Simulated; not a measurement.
# Nd4Co4Si2C2, r2SCAN: a self-consistent calculation at fixed positions

Program: an electronic-structure code (development build), plane waves with its own PAW datasets. The cell is strained, with displaced atoms. It was generated, and needn't be a real material.

## Input

Lengths are in Å, energies in eV and positions fractional. Keys for the starting density, mixing and convergence are left out.

```yaml
crystal:
  lattice:
    - [-1.982209, 3.04364, 4.433658]
    - [7.936895, -0.007803, 0.008942]
    - [1.976232, 3.048592, -4.439718]
  atoms:
    - { symbol: Nd, position: [0.283595, 0.390105, 0.675284] }
    - { symbol: Nd, position: [0.295803, 0.91086, 0.679053] }
    - { symbol: Nd, position: [0.702106, 0.101371, 0.309956] }
    - { symbol: Nd, position: [0.685602, 0.608268, 0.307674] }
    - { symbol: Co, position: [0.793936, 0.252305, 0.802225] }
    - { symbol: Co, position: [0.791192, 0.739892, 0.808495] }
    - { symbol: Co, position: [0.228795, 0.269264, 0.218978] }
    - { symbol: Co, position: [0.218661, 0.768758, 0.189697] }
    - { symbol: Si, position: [0.991435, 0.00497, 0.982829] }
    - { symbol: Si, position: [0.965745, 0.502548, 0.991691] }
    - { symbol: C, position: [0.516767, 0.249702, 0.513408] }
    - { symbol: C, position: [0.514269, 0.734558, 0.51808] }
kpoints:
  mp_grid: { grid: [4, 3, 4], shift: [0.5, 0.5, 0.0] }
magnetization:
  spin_polarized: false
scf:
  occupations: { method: fermi_dirac, width: 0.0333 }
  lower_state_search: standard
hamiltonian:
  pseudopotentials: { kind: paw }
  xc: r2scan
basis:
  ecutwfc: 500
```

## Result

- Free energy: -51681.3481 eV per cell, -4306.7790 eV per atom (its zero depends on the PAW datasets)
- Energy extrapolated to zero smearing: -51681.2184 eV per cell
- Valence electrons: 140
- k-points at the start of the run: 24
- Spin: not polarised

Electrons near each atom are the smooth valence density's integral over a sphere (radii in Å: Nd 1.40, Co 1.39, Si 1.40, C 1.06). The spheres may overlap, only waves up to 11 Å⁻¹ are summed, and the values aren't ionic charges.

| Atom | Electrons |
|---|---|
| Nd 1 | 11.56 |
| Nd 2 | 11.55 |
| Nd 3 | 11.55 |
| Nd 4 | 11.57 |
| Co 5 | 17.45 |
| Co 6 | 17.52 |
| Co 7 | 17.18 |
| Co 8 | 17.06 |
| Si 9 | 3.49 |
| Si 10 | 3.62 |
| C 11 | 4.09 |
| C 12 | 3.96 |

Long-wave Fourier components of the smooth valence density, as its integral over the cell times exp(-iG·r), in electrons:

| h k l | d, Å | Re | Im |
|---|---|---|---|
| 0 1 0 | 7.252 | -0.42 | -0.96 |
| 0 0 1 | 5.028 | 0.90 | -0.11 |
| 1 0 0 | 5.019 | -0.72 | 0.08 |
| 1 -1 -1 | 4.739 | -4.40 | -0.49 |
| 1 -1 0 | 4.664 | 1.45 | -1.31 |
| 0 1 1 | 4.659 | 0.44 | 3.41 |
| 1 0 -1 | 4.439 | 40.9 | -1.18 |
| 0 1 -1 | 3.751 | -0.60 | 3.77 |
| 1 1 0 | 3.741 | -1.11 | -1.54 |
| 0 2 0 | 3.626 | -47.4 | 4.05 |
| 1 -2 -1 | 3.620 | -43.8 | -2.64 |
| 1 -2 0 | 3.328 | -40.1 | -3.77 |
| 0 2 1 | 3.322 | -30.0 | 0.93 |
| 1 1 -1 | 3.244 | -0.53 | 0.81 |

This state isn't known to be the ground state.
